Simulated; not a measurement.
# Zn2SrC2, HSE06: a self-consistent calculation at fixed positions

Program: an electronic-structure code (development build), plane waves with its own PAW datasets. The cell is a known structure type with other elements put in, at an estimated volume. It was generated, and needn't be a real material.

## Input

Lengths are in Å, energies in eV and positions fractional. Keys for the starting density, mixing and convergence are left out.

```yaml
crystal:
  lattice:
    - [1.910494, 3.309068, 0.0]
    - [-1.910494, 3.309068, 0.0]
    - [0.0, 0.0, 6.551719]
  atoms:
    - { symbol: Zn, position: [0.3333, 0.3334, 0.6311] }
    - { symbol: Zn, position: [0.6667, 0.6666, 0.3689] }
    - { symbol: Sr, position: [0.0, 0.0, 0.0] }
    - { symbol: C, position: [0.3333, 0.3334, 0.2688] }
    - { symbol: C, position: [0.6667, 0.6666, 0.7312] }
kpoints:
  mp_grid: { grid: [3, 3, 2], shift: [0, 0, 0] }
magnetization:
  spin_polarized: false
scf:
  occupations: { method: fermi_dirac, width: 0.0671 }
hamiltonian:
  pseudopotentials: { kind: paw }
  xc: hse06
basis:
  ecutwfc: 420
```

## Result

The hybrid ran on the mesh above. Its free energy and density were then corrected to a 5×5×3 mesh, by adding the change that a PBE run showed between the two meshes.

- Free energy: -10682.0021 eV per cell, -2136.4004 eV per atom (its zero depends on the PAW datasets)
- Valence electrons: 42
- k-points at the start of the run: 8
- Spin: not polarised

Electrons near each atom are the smooth valence density's integral over a sphere (radii in Å: Zn 1.40, Sr 1.40, C 1.06). The spheres may overlap, only waves up to 11 Å⁻¹ are summed, and the values aren't ionic charges.

| Atom | Electrons |
|---|---|
| Zn 1 | 11.28 |
| Zn 2 | 11.28 |
| Sr 3 | 8.08 |
| C 4 | 3.43 |
| C 5 | 3.43 |

Long-wave Fourier components of the smooth valence density, as its integral over the cell times exp(-iG·r), in electrons:

| h k l | d, Å | Re | Im |
|---|---|---|---|
| 0 0 1 | 6.552 | -7.55 | 0.00 |
| 0 1 0 | 3.309 | -6.31 | 0.00 |
| 1 0 0 | 3.309 | -6.30 | 0.00 |
| 1 1 0 | 3.309 | -6.30 | 0.00 |
| 0 0 2 | 3.276 | -1.23 | 0.00 |
| 0 1 1 | 2.954 | 17.1 | 0.00 |
| 0 1 -1 | 2.954 | 3.83 | 0.00 |
| 1 0 1 | 2.954 | 17.1 | 0.00 |
| 1 0 -1 | 2.954 | 3.82 | 0.00 |
| 1 1 1 | 2.954 | 3.82 | 0.00 |
| 1 1 -1 | 2.954 | 17.1 | 0.00 |
| 0 1 2 | 2.328 | -6.62 | 0.00 |
| 0 1 -2 | 2.328 | 17.2 | 0.00 |
| 1 0 2 | 2.328 | -6.63 | 0.00 |

This state isn't known to be the ground state.
